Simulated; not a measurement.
# Li4Sn, r2SCAN: a self-consistent calculation at fixed positions

Program: an electronic-structure code (development build), plane waves with its own PAW datasets. The system is an isolated atom, molecule or cluster in a periodic box.

## Input

Lengths are in Å, energies in eV and positions fractional. Keys for the starting density, mixing and convergence are left out.

```yaml
crystal:
  lattice:
    - [10.060648, 0.0, 0.0]
    - [0.0, 12.62381, 0.0]
    - [0.0, 0.0, 11.69831]
  atoms:
    - { symbol: Li, position: [0.387066898, 0.627302042, 0.331784726] }
    - { symbol: Li, position: [0.385792321, 0.69253968, 0.570001057] }
    - { symbol: Li, position: [0.614207679, 0.30746032, 0.419010045] }
    - { symbol: Li, position: [0.611681743, 0.375389317, 0.668215274] }
    - { symbol: Sn, position: [0.495961325, 0.506580804, 0.494028423] }
kpoints:
  mp_grid: { grid: [1, 1, 1], shift: [0.0, 0.0, 0.0] }
magnetization:
  spin_polarized: false
scf:
  occupations: { method: fermi_dirac }
  lower_state_search: "off"
hamiltonian:
  pseudopotentials: { kind: paw }
  xc: r2scan
basis:
  ecutwfc: 500
```

## Result

- Free energy: -6854.9839 eV per cell, -1370.9968 eV per atom (its zero depends on the PAW datasets)
- Energy extrapolated to zero smearing: -6854.8483 eV per cell
- Valence electrons: 26
- k-points at the start of the run: 1
- Spin: not polarised

Electrons near each atom are the smooth valence density's integral over a sphere (radii in Å: Li 1.40, Sn 1.40). The spheres may overlap, only waves up to 11 Å⁻¹ are summed, and the values aren't ionic charges.

| Atom | Electrons |
|---|---|
| Li 1 | 2.37 |
| Li 2 | 2.34 |
| Li 3 | 2.28 |
| Li 4 | 2.29 |
| Sn 5 | 12.17 |

Long-wave Fourier components of the smooth valence density, as its integral over the cell times exp(-iG·r), in electrons:

| h k l | d, Å | Re | Im |
|---|---|---|---|
| 0 1 0 | 12.624 | -19.8 | 0.61 |
| 0 0 1 | 11.698 | -21.6 | -0.69 |
| 1 0 0 | 10.061 | -21.7 | -0.36 |
| 0 1 1 | 8.581 | 17.9 | -0.10 |
| 0 1 -1 | 8.581 | 15.9 | -1.18 |
| 1 1 0 | 7.868 | 22.4 | -0.22 |
| 1 -1 0 | 7.868 | 12.1 | 0.91 |
| 1 0 1 | 7.628 | 17.1 | 0.98 |
| 1 0 -1 | 7.628 | 19.7 | -0.21 |
| 1 1 1 | 6.529 | -18.2 | -0.36 |
| 1 1 -1 | 6.529 | -19.3 | 0.83 |
| 1 -1 1 | 6.529 | -9.29 | -1.31 |
| 1 -1 -1 | 6.529 | -13.4 | -0.54 |
| 0 2 0 | 6.312 | 9.06 | -1.06 |

This state isn't known to be the ground state.
